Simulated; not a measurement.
# CaAl2Ga2, a composed functional: a self-consistent calculation at fixed positions

Program: an electronic-structure code (development build), plane waves with its own PAW datasets. The cell is a known structure type with other elements put in, at an estimated volume. It was generated, and needn't be a real material.

## Input

Lengths are in Å, energies in eV and positions fractional. Keys for the starting density, mixing and convergence are left out.

```yaml
crystal:
  lattice:
    - [2.125562, 3.681577, 0.0]
    - [-2.125562, 3.681577, 0.0]
    - [0.0, 0.0, 7.354548]
  atoms:
    - { symbol: Ca, position: [0.0, 0.0, 0.0] }
    - { symbol: Al, position: [0.3333, 0.3334, 0.63] }
    - { symbol: Al, position: [0.6667, 0.6666, 0.37] }
    - { symbol: Ga, position: [0.3333, 0.3334, 0.27] }
    - { symbol: Ga, position: [0.6667, 0.6666, 0.73] }
kpoints:
  mp_grid: { grid: [5, 5, 3], shift: [0.0, 0.0, 0.0] }
magnetization:
  spin_polarized: false
scf:
  occupations: { method: fermi_dirac }
  lower_state_search: "off"
hamiltonian:
  pseudopotentials: { kind: paw }
  xc: { exchange: r2scan, correlation: pbe }
basis:
  ecutwfc: 500
```

## Result

- Free energy: -10482.9601 eV per cell, -2096.5920 eV per atom (its zero depends on the PAW datasets)
- Energy extrapolated to zero smearing: -10482.9184 eV per cell
- Valence electrons: 42
- k-points at the start of the run: 24
- Spin: not polarised

Electrons near each atom are the smooth valence density's integral over a sphere (radii in Å: Ca 1.40, Al 1.40, Ga 1.40). The spheres may overlap, only waves up to 11 Å⁻¹ are summed, and the values aren't ionic charges.

| Atom | Electrons |
|---|---|
| Ca 1 | 8.35 |
| Al 2 | 2.05 |
| Al 3 | 2.05 |
| Ga 4 | 12.22 |
| Ga 5 | 12.22 |

Long-wave Fourier components of the smooth valence density, as its integral over the cell times exp(-iG·r), in electrons:

| h k l | d, Å | Re | Im |
|---|---|---|---|
| 0 0 1 | 7.354 | 2.57 | 0.00 |
| 0 1 0 | 3.682 | -4.62 | 0.00 |
| 1 1 0 | 3.682 | -4.60 | 0.00 |
| 1 0 0 | 3.682 | -4.60 | 0.00 |
| 0 0 2 | 3.677 | -13.3 | 0.00 |
| 0 1 1 | 3.292 | -7.97 | 0.00 |
| 0 1 -1 | 3.292 | 23.2 | 0.00 |
| 1 1 1 | 3.292 | 23.2 | 0.00 |
| 1 1 -1 | 3.292 | -7.98 | 0.00 |
| 1 0 1 | 3.292 | -7.98 | 0.00 |
| 1 0 -1 | 3.292 | 23.2 | 0.00 |
| 0 1 2 | 2.602 | 16.3 | 0.00 |
| 0 1 -2 | 2.602 | 9.71 | 0.00 |
| 1 1 2 | 2.602 | 9.70 | 0.00 |

This state isn't known to be the ground state.
